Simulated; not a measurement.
# Ba2I2F2, PBE: a self-consistent calculation at fixed positions

Program: an electronic-structure code (development build), plane waves with its own PAW datasets. The cell is strained, with displaced atoms. It was generated, and needn't be a real material.

## Input

Lengths are in Å, energies in eV and positions fractional. Keys for the starting density, mixing and convergence are left out.

```yaml
crystal:
  lattice:
    - [4.701088, -0.03311, 0.024807]
    - [-0.03311, 4.624253, 0.022769]
    - [0.04244, 0.038953, 8.07115]
  atoms:
    - { symbol: Ba, position: [0.253766, 0.263171, 0.171706] }
    - { symbol: Ba, position: [0.742459, 0.727266, 0.831554] }
    - { symbol: I, position: [0.258437, 0.25257, 0.637405] }
    - { symbol: I, position: [0.753688, 0.735484, 0.348753] }
    - { symbol: F, position: [0.73088, 0.232035, 0.992351] }
    - { symbol: F, position: [0.244256, 0.752866, 0.996681] }
kpoints:
  mp_grid: { grid: [4, 4, 3], shift: [0.5, 0.0, 0.0] }
magnetization:
  spin_polarized: false
scf:
  occupations: { method: fermi_dirac }
  lower_state_search: "off"
hamiltonian:
  pseudopotentials: { kind: paw }
  xc: pbe
basis:
  ecutwfc: 420
```

## Result

- Free energy: -28553.3806 eV per cell, -4758.8968 eV per atom (its zero depends on the PAW datasets)
- Energy extrapolated to zero smearing: -28553.3806 eV per cell
- Valence electrons: 68
- k-points at the start of the run: 24
- Spin: not polarised

Electrons near each atom are the smooth valence density's integral over a sphere (radii in Å: Ba 1.40, I 1.40, F 0.96). The spheres may overlap, only waves up to 11 Å⁻¹ are summed, and the values aren't ionic charges.

| Atom | Electrons |
|---|---|
| Ba 1 | 7.33 |
| Ba 2 | 7.33 |
| I 3 | 15.15 |
| I 4 | 15.15 |
| F 5 | 6.69 |
| F 6 | 6.69 |

Long-wave Fourier components of the smooth valence density, as the integral over the cell of the density times exp(-iG·r), in electrons:

| h k l | d, Å | Re | Im |
|---|---|---|---|
| 0 0 1 | 8.070 | 2.26 | -0.44 |
| 1 0 0 | 4.700 | -1.38 | -0.04 |
| 0 1 0 | 4.624 | -1.95 | -0.06 |
| 1 0 1 | 4.081 | 10.0 | 0.02 |
| 1 0 -1 | 4.043 | -10.9 | 1.80 |
| 0 0 2 | 4.035 | 0.73 | 0.44 |
| 0 1 1 | 4.029 | 11.9 | 1.57 |
| 0 1 -1 | 3.995 | -9.75 | 0.47 |
| 1 -1 0 | 3.320 | 18.4 | -2.17 |
| 1 1 0 | 3.273 | -18.1 | 1.13 |
| 1 0 2 | 3.078 | -26.7 | -1.05 |
| 1 -1 1 | 3.071 | -20.6 | -0.42 |
| 1 -1 -1 | 3.070 | -20.2 | 1.45 |
| 0 1 2 | 3.055 | -24.0 | -2.38 |

This state isn't known to be the ground state.
